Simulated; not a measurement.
# SnBr6Te2, r2SCAN: a self-consistent calculation at fixed positions

Program: an electronic-structure code (development build), plane waves with its own PAW datasets. The cell is a slab in vacuum. It was generated, and needn't be a real material.

## Input

Lengths are in Å, energies in eV and positions fractional. Keys for the starting density, mixing and convergence are left out.

```yaml
crystal:
  lattice:
    - [7.235074, 0.0, 0.0]
    - [3.660996, -6.256965, 0.0]
    - [0.0, 0.0, 20.18121194]
  atoms:
    - { symbol: Sn, position: [0.175651, 0.153764, 0.49674638] }
    - { symbol: Br, position: [0.485298, 0.027635, 0.55081584] }
    - { symbol: Br, position: [0.035728, 0.469263, 0.57044674] }
    - { symbol: Br, position: [0.787152, 0.342617, 0.42118382] }
    - { symbol: Br, position: [0.320136, 0.855252, 0.42458233] }
    - { symbol: Br, position: [0.316599, 0.310133, 0.42839742] }
    - { symbol: Br, position: [0.014419, 0.961711, 0.57881618] }
    - { symbol: Te, position: [0.473525, 0.478467, 0.57674689] }
    - { symbol: Te, position: [0.81206, 0.848226, 0.43945099] }
kpoints:
  mp_grid: { grid: [3, 3, 1], shift: [0.0, 0.0, 0.0] }
magnetization:
  spin_polarized: false
scf:
  occupations: { method: gaussian, width: 0.0872 }
  lower_state_search: "off"
hamiltonian:
  pseudopotentials: { kind: paw }
  xc: r2scan
efield:
  axis: 3
  dipole_correction: true
basis:
  ecutwfc: 500
```

## Result

- Free energy: -36782.5825 eV per cell, -4086.9536 eV per atom (its zero depends on the PAW datasets)
- Energy extrapolated to zero smearing: -36782.5540 eV per cell
- Valence electrons: 88
- k-points at the start of the run: 5
- Spin: not polarised

Electrons near each atom are the smooth valence density's integral over a sphere (radii in Å: Sn 1.40, Br 1.40, Te 1.40). The spheres may overlap, only waves up to 11 Å⁻¹ are summed, and the values aren't ionic charges.

| Atom | Electrons |
|---|---|
| Sn 1 | 12.67 |
| Br 2 | 6.29 |
| Br 3 | 6.09 |
| Br 4 | 5.96 |
| Br 5 | 6.17 |
| Br 6 | 6.24 |
| Br 7 | 5.98 |
| Te 8 | 13.76 |
| Te 9 | 13.72 |

Long-wave Fourier components of the smooth valence density, as its integral over the cell times exp(-iG·r), in electrons:

| h k l | d, Å | Re | Im |
|---|---|---|---|
| 0 0 1 | 20.181 | -79.4 | 0.14 |
| 0 0 2 | 10.091 | 56.7 | 0.06 |
| 0 0 3 | 6.727 | -27.6 | -0.74 |
| 1 1 0 | 6.282 | -2.98 | 1.50 |
| 0 1 0 | 6.257 | 4.79 | -6.82 |
| 1 0 0 | 6.245 | -0.85 | -7.32 |
| 1 1 1 | 5.998 | 3.13 | 5.33 |
| 1 1 -1 | 5.998 | 5.05 | -6.87 |
| 0 1 1 | 5.976 | -3.10 | 0.07 |
| 0 1 -1 | 5.976 | -7.83 | 13.2 |
| 1 0 1 | 5.966 | 4.75 | 3.65 |
| 1 0 -1 | 5.966 | -4.19 | 10.7 |
| 1 1 2 | 5.333 | -5.67 | -11.7 |
| 1 1 -2 | 5.333 | -8.01 | 9.18 |

This state isn't known to be the ground state.
